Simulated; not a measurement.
# Rb4Sc4Te4, PBEsol: a self-consistent calculation at fixed positions

Program: an electronic-structure code (development build), plane waves with its own PAW datasets. The cell is a known structure type with other elements put in, at an estimated volume. It was generated, and needn't be a real material.

## Input

Lengths are in Å, energies in eV and positions fractional. Keys for the starting density, mixing and convergence are left out.

```yaml
crystal:
  lattice:
    - [6.65541, 0.0, 0.0]
    - [0.0, 4.504326, 0.0]
    - [0.0, 0.0, 13.766707]
  atoms:
    - { symbol: Rb, position: [0.37413, 0.25, 0.65349] }
    - { symbol: Rb, position: [0.12587, 0.75, 0.15349] }
    - { symbol: Rb, position: [0.87413, 0.25, 0.84651] }
    - { symbol: Rb, position: [0.62587, 0.75, 0.34651] }
    - { symbol: Sc, position: [0.92535, 0.25, 0.53337] }
    - { symbol: Sc, position: [0.57465, 0.75, 0.03337] }
    - { symbol: Sc, position: [0.42535, 0.25, 0.96663] }
    - { symbol: Sc, position: [0.07465, 0.75, 0.46663] }
    - { symbol: Te, position: [0.17383, 0.25, 0.3779] }
    - { symbol: Te, position: [0.32617, 0.75, 0.8779] }
    - { symbol: Te, position: [0.67383, 0.25, 0.1221] }
    - { symbol: Te, position: [0.82617, 0.75, 0.6221] }
kpoints:
  mp_grid: { grid: [3, 4, 2], shift: [0.0, 0.5, 0.0] }
magnetization:
  spin_polarized: false
scf:
  occupations: { method: fermi_dirac, width: 0.1448 }
  lower_state_search: "off"
hamiltonian:
  pseudopotentials: { kind: paw }
  xc: pbesol
basis:
  ecutwfc: 420
```

## Result

- Free energy: -48922.3684 eV per cell, -4076.8640 eV per atom (its zero depends on the PAW datasets)
- Energy extrapolated to zero smearing: -48921.8600 eV per cell
- Valence electrons: 144
- k-points at the start of the run: 8
- Spin: not polarised

Electrons near each atom are the smooth valence density's integral over a sphere (radii in Å: Rb 1.40, Sc 1.40, Te 1.40). The spheres may overlap, only waves up to 11 Å⁻¹ are summed, and the values aren't ionic charges.

| Atom | Electrons |
|---|---|
| Rb 1 | 7.47 |
| Rb 2 | 7.47 |
| Rb 3 | 7.47 |
| Rb 4 | 7.47 |
| Sc 5 | 9.99 |
| Sc 6 | 9.99 |
| Sc 7 | 9.99 |
| Sc 8 | 9.99 |
| Te 9 | 14.33 |
| Te 10 | 14.33 |
| Te 11 | 14.33 |
| Te 12 | 14.33 |

Long-wave Fourier components of the smooth valence density, as its integral over the cell times exp(-iG·r), in electrons:

| h k l | d, Å | Re | Im |
|---|---|---|---|
| 0 0 2 | 6.883 | 27.1 | 0.00 |
| 1 0 1 | 5.992 | -39.6 | 0.00 |
| 1 0 -1 | 5.992 | -39.6 | 0.00 |
| 1 0 2 | 4.785 | 34.7 | 0.00 |
| 1 0 -2 | 4.785 | -34.7 | 0.00 |
| 0 1 1 | 4.281 | -7.58 | 0.00 |
| 0 1 -1 | 4.281 | 7.58 | 0.00 |
| 1 0 3 | 3.778 | -22.7 | 0.00 |
| 1 0 -3 | 3.778 | -22.7 | 0.00 |
| 1 1 1 | 3.600 | 23.3 | 0.00 |
| 1 1 -1 | 3.600 | 23.3 | 0.00 |
| 1 -1 1 | 3.600 | -23.3 | 0.00 |
| 1 -1 -1 | 3.600 | -23.3 | 0.00 |
| 0 0 4 | 3.442 | -37.5 | 0.00 |

This state isn't known to be the ground state.
